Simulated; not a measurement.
# S4Y2Fe2, PBEsol: a self-consistent calculation at fixed positions

Program: an electronic-structure code (development build), plane waves with its own PAW datasets. The cell is a known structure type with other elements put in, at an estimated volume. It was generated, and needn't be a real material.

## Input

Lengths are in Å, energies in eV and positions fractional. Keys for the starting density, mixing and convergence are left out.

```yaml
crystal:
  lattice:
    - [0.0, 0.0, 5.60111646]
    - [6.48277318, 0.0, 0.0]
    - [3.24138659, 5.6166745, -2.80055772]
  atoms:
    - { symbol: S, position: [0.865, 0.085, 0.23] }
    - { symbol: S, position: [0.635, 0.915, 0.77] }
    - { symbol: S, position: [0.135, 0.315, 0.77] }
    - { symbol: S, position: [0.365, 0.685, 0.23] }
    - { symbol: "Y", position: [0.28, 0.72, 0.56] }
    - { symbol: "Y", position: [0.72, 0.28, 0.44] }
    - { symbol: Fe, position: [0.0, 0.0, 0.0] }
    - { symbol: Fe, position: [0.5, 0.0, 0.0] }
kpoints:
  mp_grid: { grid: [4, 3, 3], shift: [0.5, 0.0, 0.5] }
magnetization:
  spin_polarized: false
scf:
  occupations: { method: fermi_dirac, width: 0.012 }
  lower_state_search: "off"
hamiltonian:
  pseudopotentials: { kind: paw }
  xc: pbesol
basis:
  ecutwfc: 420
```

## Result

- Free energy: -20034.2728 eV per cell, -2504.2841 eV per atom (its zero depends on the PAW datasets)
- Energy extrapolated to zero smearing: -20034.2674 eV per cell
- Valence electrons: 78
- k-points at the start of the run: 12
- Spin: not polarised

Electrons near each atom are the smooth valence density's integral over a sphere (radii in Å: S 1.32, Y 1.40, Fe 1.40). The spheres may overlap, only waves up to 11 Å⁻¹ are summed, and the values aren't ionic charges.

| Atom | Electrons |
|---|---|
| S 1 | 5.45 |
| S 2 | 5.45 |
| S 3 | 5.45 |
| S 4 | 5.45 |
| Y 5 | 8.89 |
| Y 6 | 8.89 |
| Fe 7 | 15.85 |
| Fe 8 | 15.77 |

Long-wave Fourier components of the smooth valence density, as its integral over the cell times exp(-iG·r), in electrons:

| h k l | d, Å | Re | Im |
|---|---|---|---|
| 0 0 1 | 5.617 | 15.4 | 0.00 |
| 0 1 0 | 5.615 | 30.0 | 0.00 |
| 0 1 1 | 5.615 | 30.0 | 0.00 |
| 1 0 0 | 5.013 | -2.85 | 0.00 |
| 1 0 -1 | 5.013 | -2.85 | 0.00 |
| 1 1 0 | 4.238 | 14.2 | 0.00 |
| 1 -1 -1 | 4.238 | 14.2 | 0.00 |
| 1 1 1 | 3.383 | -11.1 | -12.0 |
| 1 -1 0 | 3.383 | -11.1 | 12.0 |
| 1 1 -1 | 3.383 | -11.1 | 12.0 |
| 1 -1 -2 | 3.383 | -11.1 | -12.0 |
| 0 1 2 | 3.242 | 27.6 | 0.00 |
| 0 1 -1 | 3.242 | 27.6 | 0.00 |
| 0 2 1 | 3.241 | 25.5 | 0.00 |

This state isn't known to be the ground state.
